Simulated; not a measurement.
# GeB2N6Mg, a composed functional: a self-consistent calculation at fixed positions

Program: an electronic-structure code (development build), plane waves with its own PAW datasets. The cell is a known structure type with other elements put in, at an estimated volume. It was generated, and needn't be a real material.

## Input

Lengths are in Å, energies in eV and positions fractional. Keys for the starting density, mixing and convergence are left out.

```yaml
crystal:
  lattice:
    - [2.301979, 3.987144, 0.0]
    - [-2.301979, 3.987144, 0.0]
    - [-2.301979, 1.329045, 4.867725]
  atoms:
    - { symbol: Ge, position: [0.5, 0.0, 0.5] }
    - { symbol: B, position: [0.27, 0.46, 0.81] }
    - { symbol: B, position: [0.73, 0.54, 0.19] }
    - { symbol: "N", position: [0.524, 0.243, 0.735] }
    - { symbol: "N", position: [0.233, 0.789, 0.735] }
    - { symbol: "N", position: [0.978, 0.498, 0.735] }
    - { symbol: "N", position: [0.476, 0.757, 0.265] }
    - { symbol: "N", position: [0.767, 0.211, 0.265] }
    - { symbol: "N", position: [0.022, 0.502, 0.265] }
    - { symbol: Mg, position: [0.0, 0.0, 0.0] }
kpoints:
  mp_grid: { grid: [3, 3, 2], shift: [0, 0, 0] }
magnetization:
  spin_polarized: false
scf:
  occupations: { method: cold, width: 0.0465 }
hamiltonian:
  pseudopotentials: { kind: paw }
  xc:
    exchange: pbe
    correlation: pbe
    exx: { coeff: 0.476, omega: 0.119 }
basis:
  ecutwfc: 420
```

## Result

The hybrid ran on the mesh above. Its free energy and density were then corrected to a 5×5×4 mesh, by adding the change that a PBE run showed between the two meshes.

- Free energy: -8822.1367 eV per cell, -882.2137 eV per atom (its zero depends on the PAW datasets)
- Valence electrons: 60
- k-points at the start of the run: 10
- Spin: not polarised

Electrons near each atom are the smooth valence density's integral over a sphere (radii in Å: Ge 1.40, B 1.15, N 1.02, Mg 1.40). The spheres may overlap, only waves up to 11 Å⁻¹ are summed, and the values aren't ionic charges.

| Atom | Electrons |
|---|---|
| Ge 1 | 13.24 |
| B 2 | 5.86 |
| B 3 | 5.86 |
| N 4 | 5.04 |
| N 5 | 5.04 |
| N 6 | 5.05 |
| N 7 | 5.04 |
| N 8 | 5.04 |
| N 9 | 5.05 |
| Mg 10 | 9.82 |

Long-wave Fourier components of the smooth valence density, as its integral over the cell times exp(-iG·r), in electrons:

| h k l | d, Å | Re | Im |
|---|---|---|---|
| 0 0 1 | 4.868 | -4.15 | 0.00 |
| 0 1 1 | 3.846 | -2.28 | 0.00 |
| 1 1 0 | 3.846 | -2.29 | 0.00 |
| 1 0 0 | 3.846 | -2.24 | 0.00 |
| 0 1 0 | 3.499 | 9.43 | 0.00 |
| 1 1 1 | 3.499 | 9.45 | 0.00 |
| 1 0 -1 | 3.499 | 9.46 | 0.00 |
| 0 1 2 | 2.693 | 22.0 | 0.00 |
| 1 0 1 | 2.693 | 22.0 | 0.00 |
| 1 1 -1 | 2.693 | 22.0 | 0.00 |
| 0 0 2 | 2.434 | -2.80 | 0.00 |
| 0 1 -1 | 2.356 | -2.76 | 0.00 |
| 1 0 -2 | 2.356 | -2.78 | 0.00 |
| 1 1 2 | 2.356 | -2.74 | 0.00 |

This state isn't known to be the ground state.
